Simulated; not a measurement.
# CuOSr3, HSE06: a self-consistent calculation at fixed positions

Program: an electronic-structure code (development build), plane waves with its own PAW datasets. The cell is a known structure type with other elements put in, at an estimated volume. It was generated, and needn't be a real material.

## Input

Lengths are in Å, energies in eV and positions fractional. Keys for the starting density, mixing and convergence are left out.

```yaml
crystal:
  lattice:
    - [4.90372553, 0.0, 0.0]
    - [0.0, 4.90372553, 0.0]
    - [0.0, 0.0, 4.90372553]
  atoms:
    - { symbol: Cu, position: [0.0, 0.0, 0.0], spin: 1.0 }
    - { symbol: O, position: [0.5, 0.5, 0.5] }
    - { symbol: Sr, position: [0.0, 0.5, 0.5] }
    - { symbol: Sr, position: [0.5, 0.0, 0.5] }
    - { symbol: Sr, position: [0.5, 0.5, 0.0] }
kpoints:
  mp_grid: { grid: [4, 4, 4], shift: [0, 0, 0] }
magnetization:
  spin_polarized: true
scf:
  occupations: { method: fermi_dirac, width: 0.0261 }
hamiltonian:
  pseudopotentials: { kind: paw }
  xc: hse06
basis:
  ecutwfc: 420
```

## Result

- Free energy: -17833.6188 eV per cell, -3566.7238 eV per atom (its zero depends on the PAW datasets)
- Energy extrapolated to zero smearing: -17833.6173 eV per cell
- Valence electrons: 55
- k-points at the start of the run: 10
- Spin: collinear, with every site's spin moment under 0.01 μB

Electrons near each atom are the smooth valence density's integral over a sphere (radii in Å: Cu 1.40, O 0.95, Sr 1.40). The spheres may overlap, only waves up to 11 Å⁻¹ are summed, and the values aren't ionic charges.

| Atom | Electrons |
|---|---|
| Cu 1 | 18.26 |
| O 2 | 5.75 |
| Sr 3 | 8.13 |
| Sr 4 | 8.13 |
| Sr 5 | 8.13 |

Long-wave Fourier components of the smooth valence density, as its integral over the cell times exp(-iG·r), in electrons:

| h k l | d, Å | Re | Im |
|---|---|---|---|
| 0 0 1 | 4.904 | 4.65 | 0.00 |
| 0 1 0 | 4.904 | 4.65 | 0.00 |
| 1 0 0 | 4.904 | 4.65 | 0.00 |
| 0 1 1 | 3.467 | 15.1 | 0.00 |
| 0 1 -1 | 3.467 | 15.1 | 0.00 |
| 1 0 1 | 3.467 | 15.1 | 0.00 |
| 1 0 -1 | 3.467 | 15.1 | 0.00 |
| 1 1 0 | 3.467 | 15.1 | 0.00 |
| 1 -1 0 | 3.467 | 15.1 | 0.00 |
| 1 1 1 | 2.831 | 22.6 | 0.00 |
| 1 1 -1 | 2.831 | 22.6 | 0.00 |
| 1 -1 1 | 2.831 | 22.6 | 0.00 |
| 1 -1 -1 | 2.831 | 22.6 | 0.00 |
| 0 0 2 | 2.452 | 27.7 | 0.00 |

This state isn't known to be the ground state.
